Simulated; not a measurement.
# AsH3, PBE: a self-consistent calculation at fixed positions

Program: an electronic-structure code (development build), plane waves with its own PAW datasets. The system is an isolated atom, molecule or cluster in a periodic box.

## Input

Lengths are in Å, energies in eV and positions fractional. Keys for the starting density, mixing and convergence are left out.

```yaml
crystal:
  lattice:
    - [9.484631, 0.0, 0.0]
    - [0.0, 10.195797, 0.0]
    - [0.0, 0.0, 10.453559]
  atoms:
    - { symbol: As, position: [0.439658658, 0.512757062, 0.495805466] }
    - { symbol: H, position: [0.526311348, 0.4385267, 0.398907254] }
    - { symbol: H, position: [0.560341342, 0.591007924, 0.555157055] }
    - { symbol: H, position: [0.439989873, 0.408992076, 0.601092746] }
kpoints:
  mp_grid: { grid: [1, 1, 1], shift: [0.0, 0.0, 0.0] }
magnetization:
  spin_polarized: false
scf:
  occupations: { method: fermi_dirac }
  lower_state_search: "off"
hamiltonian:
  pseudopotentials: { kind: paw }
  xc: pbe
basis:
  ecutwfc: 420
```

## Result

- Free energy: -4903.3006 eV per cell, -1225.8251 eV per atom (its zero depends on the PAW datasets)
- Energy extrapolated to zero smearing: -4903.3006 eV per cell
- Valence electrons: 18
- k-points at the start of the run: 1
- Spin: not polarised

Electrons near each atom are the smooth valence density's integral over a sphere (radii in Å: As 1.40, H 0.66). The spheres may overlap, only waves up to 11 Å⁻¹ are summed, and the values aren't ionic charges.

| Atom | Electrons |
|---|---|
| As 1 | 14.46 |
| H 2 | 0.70 |
| H 3 | 0.69 |
| H 4 | 0.69 |

Long-wave Fourier components of the smooth valence density, as its integral over the cell times exp(-iG·r), in electrons:

| h k l | d, Å | Re | Im |
|---|---|---|---|
| 0 0 1 | 10.454 | -16.9 | -0.06 |
| 0 1 0 | 10.196 | -16.8 | 0.81 |
| 1 0 0 | 9.485 | -15.9 | -5.14 |
| 0 1 1 | 7.299 | 15.8 | -0.76 |
| 0 1 -1 | 7.299 | 15.9 | -1.06 |
| 1 0 1 | 7.024 | 15.0 | 5.01 |
| 1 0 -1 | 7.024 | 15.0 | 4.87 |
| 1 1 0 | 6.944 | 15.1 | 4.26 |
| 1 -1 0 | 6.944 | 14.8 | 5.61 |
| 1 1 1 | 5.784 | -14.2 | -4.34 |
| 1 1 -1 | 5.784 | -14.3 | -3.61 |
| 1 -1 1 | 5.784 | -13.9 | -5.46 |
| 1 -1 -1 | 5.784 | -13.9 | -5.59 |
| 0 0 2 | 5.227 | 14.1 | 0.14 |

This state isn't known to be the ground state.
